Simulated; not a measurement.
# SnCoS4Cu2, r2SCAN: a self-consistent calculation at fixed positions

Program: an electronic-structure code (development build), plane waves with its own PAW datasets. The cell is strained, with displaced atoms. It was generated, and needn't be a real material.

## Input

Lengths are in Å, energies in eV and positions fractional. Keys for the starting density, mixing and convergence are left out.

```yaml
crystal:
  lattice:
    - [-0.046427, 5.309502, 0.037425]
    - [5.19737, -0.046427, 0.024871]
    - [2.550605, 2.594121, -5.30376]
  atoms:
    - { symbol: Sn, position: [0.461797, 0.493394, 0.059609] }
    - { symbol: Co, position: [0.023282, 0.05162, 0.978069] }
    - { symbol: S, position: [0.369635, 0.385067, 0.718211] }
    - { symbol: S, position: [0.630104, 0.102991, 0.223704] }
    - { symbol: S, position: [0.891683, 0.88559, 0.760137] }
    - { symbol: S, position: [0.139034, 0.676076, 0.198477] }
    - { symbol: Cu, position: [0.751502, 0.270004, 0.467834] }
    - { symbol: Cu, position: [0.248089, 0.770154, 0.470267] }
kpoints:
  mp_grid: { grid: [4, 4, 4], shift: [0.0, 0.5, 0.5] }
magnetization:
  spin_polarized: true
scf:
  occupations: { method: gaussian, width: 0.0115 }
hamiltonian:
  pseudopotentials: { kind: paw }
  xc: r2scan
basis:
  ecutwfc: 500
```

## Result

- Free energy: -28057.0556 eV per cell, -3507.1320 eV per atom (its zero depends on the PAW datasets)
- Energy extrapolated to zero smearing: -28057.0556 eV per cell
- Valence electrons: 93
- k-points at the start of the run: 32
- Spin: collinear
- Total spin moment of the cell: about 3.0 μB

Electrons near each atom are the smooth valence density's integral over a sphere (radii in Å: Sn 1.40, Co 1.39, S 1.32, Cu 1.40). The spheres may overlap, only waves up to 11 Å⁻¹ are summed, and the values aren't ionic charges. The spin moments are the program's own, from other spheres that don't overlap.

| Atom | Electrons | Spin moment, μB |
|---|---|---|
| Sn 1 | 12.68 | 0.01 |
| Co 2 | 17.10 | 2.04 |
| S 3 | 5.55 | 0.09 |
| S 4 | 5.70 | 0.06 |
| S 5 | 5.47 | 0.10 |
| S 6 | 5.89 | 0.05 |
| Cu 7 | 18.56 | 0.10 |
| Cu 8 | 18.88 | 0.10 |

Long-wave Fourier components of the smooth valence density, as the integral over the cell of the density times exp(-iG·r), in electrons:

| h k l | d, Å | Re | Im |
|---|---|---|---|
| 0 0 1 | 5.334 | -6.71 | -8.35 |
| 1 0 0 | 4.780 | 4.75 | -5.31 |
| 1 0 1 | 4.726 | 5.58 | 2.30 |
| 0 1 0 | 4.690 | 4.81 | -3.89 |
| 0 1 1 | 4.654 | 5.94 | 0.80 |
| 1 -1 0 | 3.747 | -8.62 | 0.26 |
| 1 1 1 | 3.681 | -9.26 | -6.70 |
| 1 -1 -1 | 3.071 | 47.6 | -7.89 |
| 1 -1 1 | 3.062 | 46.1 | 22.3 |
| 1 1 0 | 3.054 | 49.6 | 3.51 |
| 1 1 2 | 3.006 | 49.6 | -8.40 |
| 1 0 -1 | 2.974 | 5.47 | -8.36 |
| 0 1 -1 | 2.948 | 3.87 | -7.08 |
| 1 0 2 | 2.935 | 3.73 | 5.91 |

This state isn't known to be the ground state.
